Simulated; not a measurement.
# AgTlP2, r2SCAN: a self-consistent calculation at fixed positions

Program: an electronic-structure code (development build), plane waves with its own PAW datasets. The cell is a known structure type with other elements put in, at an estimated volume. It was generated, and needn't be a real material.

## Input

Lengths are in Å, energies in eV and positions fractional. Keys for the starting density, mixing and convergence are left out.

```yaml
crystal:
  lattice:
    - [0.0, 3.563153, 0.0]
    - [3.563153, 0.0, 0.0]
    - [1.781577, 1.781577, -6.917244]
  atoms:
    - { symbol: Ag, position: [0.75, 0.25, 0.5] }
    - { symbol: Tl, position: [0.0, 0.0, 0.0] }
    - { symbol: P, position: [0.369, 0.369, 0.262] }
    - { symbol: P, position: [0.631, 0.631, 0.738] }
kpoints:
  mp_grid: { grid: [5, 5, 3], shift: [0.5, 0.5, 0.5] }
magnetization:
  spin_polarized: false
scf:
  occupations: { method: fermi_dirac }
  lower_state_search: "off"
hamiltonian:
  pseudopotentials: { kind: paw }
  xc: r2scan
basis:
  ecutwfc: 500
```

## Result

- Free energy: -20578.3092 eV per cell, -5144.5773 eV per atom (its zero depends on the PAW datasets)
- Energy extrapolated to zero smearing: -20578.2579 eV per cell
- Valence electrons: 42
- k-points at the start of the run: 24
- Spin: not polarised

Electrons near each atom are the smooth valence density's integral over a sphere (radii in Å: Ag 1.40, Tl 1.40, P 1.39). The spheres may overlap, only waves up to 11 Å⁻¹ are summed, and the values aren't ionic charges.

| Atom | Electrons |
|---|---|
| Ag 1 | 18.28 |
| Tl 2 | 11.21 |
| P 3 | 4.28 |
| P 4 | 4.28 |

Long-wave Fourier components of the smooth valence density, as its integral over the cell times exp(-iG·r), in electrons:

| h k l | d, Å | Re | Im |
|---|---|---|---|
| 0 0 1 | 6.917 | -6.73 | 0.00 |
| 0 0 2 | 3.459 | 17.3 | 0.00 |
| 0 1 0 | 3.450 | 4.82 | -13.7 |
| 0 1 1 | 3.450 | 4.82 | 13.7 |
| 1 0 0 | 3.450 | 4.82 | 13.7 |
| 1 0 1 | 3.450 | 4.82 | -13.7 |
| 0 1 2 | 2.820 | 8.71 | -12.0 |
| 0 1 -1 | 2.820 | 8.71 | 12.0 |
| 1 0 2 | 2.820 | 8.71 | 12.0 |
| 1 0 -1 | 2.820 | 8.71 | -12.0 |
| 1 1 1 | 2.519 | -3.16 | 0.00 |
| 1 -1 0 | 2.519 | -3.18 | 0.00 |
| 1 1 0 | 2.367 | 15.2 | 0.00 |
| 1 -1 1 | 2.367 | 15.2 | 0.00 |

This state isn't known to be the ground state.
